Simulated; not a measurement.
# La2Ni2Mg4, a composed functional: a self-consistent calculation at fixed positions

Program: an electronic-structure code (development build), plane waves with its own PAW datasets. The cell is strained, with displaced atoms. It was generated, and needn't be a real material.

## Input

Lengths are in Å, energies in eV and positions fractional. Keys for the starting density, mixing and convergence are left out.

```yaml
crystal:
  lattice:
    - [4.100411, 0.003311, -0.009672]
    - [2.04617, -4.978969, -0.00335]
    - [0.019131, 0.002411, -8.158041]
  atoms:
    - { symbol: La, position: [0.471122, 0.069134, 0.740392] }
    - { symbol: La, position: [0.584065, 0.879581, 0.237242] }
    - { symbol: Ni, position: [0.713589, 0.523174, 0.74958] }
    - { symbol: Ni, position: [0.20185, 0.539014, 0.210541] }
    - { symbol: Mg, position: [0.164761, 0.758192, 0.924068] }
    - { symbol: Mg, position: [0.814407, 0.247932, 0.420282] }
    - { symbol: Mg, position: [0.825299, 0.306648, 0.028054] }
    - { symbol: Mg, position: [0.283485, 0.631608, 0.558588] }
kpoints:
  mp_grid: { grid: [3, 2, 2], shift: [0, 0, 0] }
magnetization:
  spin_polarized: false
scf:
  occupations: { method: fermi_dirac }
hamiltonian:
  pseudopotentials: { kind: paw }
  xc:
    exchange: pbe
    correlation: pbe
    exx: { coeff: 0.383, omega: 0.217 }
basis:
  ecutwfc: 420
```

## Result

The hybrid ran on the mesh above. Its free energy and density were then corrected to a 5×4×3 mesh, by adding the change that a PBE run showed between the two meshes.

- Free energy: -31883.9096 eV per cell, -3985.4887 eV per atom (its zero depends on the PAW datasets)
- Valence electrons: 98
- k-points at the start of the run: 8
- Spin: not polarised

Electrons near each atom are the smooth valence density's integral over a sphere (radii in Å: La 1.40, Ni 1.38, Mg 1.40). The spheres may overlap, only waves up to 11 Å⁻¹ are summed, and the values aren't ionic charges.

| Atom | Electrons |
|---|---|
| La 1 | 8.29 |
| La 2 | 8.31 |
| Ni 3 | 17.81 |
| Ni 4 | 17.74 |
| Mg 5 | 9.21 |
| Mg 6 | 9.02 |
| Mg 7 | 9.08 |
| Mg 8 | 9.17 |

Long-wave Fourier components of the smooth valence density, as its integral over the cell times exp(-iG·r), in electrons:

| h k l | d, Å | Re | Im |
|---|---|---|---|
| 0 0 1 | 8.158 | 5.00 | 2.09 |
| 0 1 0 | 4.981 | -28.2 | 6.56 |
| 0 1 -1 | 4.252 | 1.75 | 3.69 |
| 0 1 1 | 4.250 | -3.81 | 1.75 |
| 0 0 2 | 4.079 | -18.6 | -3.99 |
| 1 0 0 | 3.794 | -0.13 | 1.84 |
| 1 1 0 | 3.789 | 16.0 | -0.99 |
| 1 0 1 | 3.446 | -7.56 | -10.6 |
| 1 1 1 | 3.442 | 19.5 | 3.29 |
| 1 0 -1 | 3.434 | 21.0 | 7.45 |
| 1 1 -1 | 3.431 | -22.5 | -3.26 |
| 0 1 -2 | 3.157 | 9.94 | -18.6 |
| 0 1 2 | 3.155 | 16.6 | 1.89 |
| 1 0 2 | 2.784 | 2.57 | 1.96 |

This state isn't known to be the ground state.
